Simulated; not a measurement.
# N2H4, r2SCAN: a self-consistent calculation at fixed positions

Program: an electronic-structure code (development build), plane waves with its own PAW datasets. The system is an isolated atom, molecule or cluster in a periodic box.

## Input

Lengths are in Å, energies in eV and positions fractional. Keys for the starting density, mixing and convergence are left out.

```yaml
crystal:
  lattice:
    - [9.633705, 0.0, 0.0]
    - [0.0, 10.14224, 0.0]
    - [0.0, 0.0, 9.853064]
  atoms:
    - { symbol: "N", position: [0.540171768, 0.46054077, 0.522147081] }
    - { symbol: "N", position: [0.505649697, 0.595580644, 0.471311933] }
    - { symbol: H, position: [0.512121275, 0.393384528, 0.437654941] }
    - { symbol: H, position: [0.467841066, 0.441392228, 0.595070097] }
    - { symbol: H, position: [0.585849889, 0.606615472, 0.404929903] }
    - { symbol: H, position: [0.414150111, 0.574464479, 0.414609359] }
kpoints:
  mp_grid: { grid: [1, 1, 1], shift: [0.0, 0.0, 0.0] }
magnetization:
  spin_polarized: false
scf:
  occupations: { method: fixed }
  lower_state_search: "off"
hamiltonian:
  pseudopotentials: { kind: paw }
  xc: r2scan
basis:
  ecutwfc: 500
```

## Result

- Free energy: -832.9722 eV per cell, -138.8287 eV per atom (its zero depends on the PAW datasets)
- Valence electrons: 14
- k-points at the start of the run: 1
- Spin: not polarised

Electrons near each atom are the smooth valence density's integral over a sphere (radii in Å: N 1.02, H 0.66). The spheres may overlap, only waves up to 11 Å⁻¹ are summed, and the values aren't ionic charges.

| Atom | Electrons |
|---|---|
| N 1 | 5.31 |
| N 2 | 5.35 |
| H 3 | 0.83 |
| H 4 | 0.97 |
| H 5 | 0.97 |
| H 6 | 0.90 |

Long-wave Fourier components of the smooth valence density, as its integral over the cell times exp(-iG·r), in electrons:

| h k l | d, Å | Re | Im |
|---|---|---|---|
| 0 1 0 | 10.142 | -11.9 | 1.72 |
| 0 0 1 | 9.853 | -12.9 | -0.85 |
| 1 0 0 | 9.634 | -13.0 | 1.41 |
| 0 1 1 | 7.067 | 11.9 | -1.02 |
| 0 1 -1 | 7.067 | 9.83 | -2.10 |
| 1 1 0 | 6.985 | 11.2 | -2.84 |
| 1 -1 0 | 6.985 | 10.8 | 0.36 |
| 1 0 1 | 6.888 | 11.9 | -0.58 |
| 1 0 -1 | 6.888 | 12.0 | -2.09 |
| 1 1 1 | 5.698 | -11.2 | 2.24 |
| 1 1 -1 | 5.698 | -9.43 | 3.06 |
| 1 -1 1 | 5.698 | -8.88 | -0.82 |
| 1 -1 -1 | 5.698 | -11.0 | 0.26 |
| 0 2 0 | 5.071 | 6.77 | -2.09 |

This state isn't known to be the ground state.
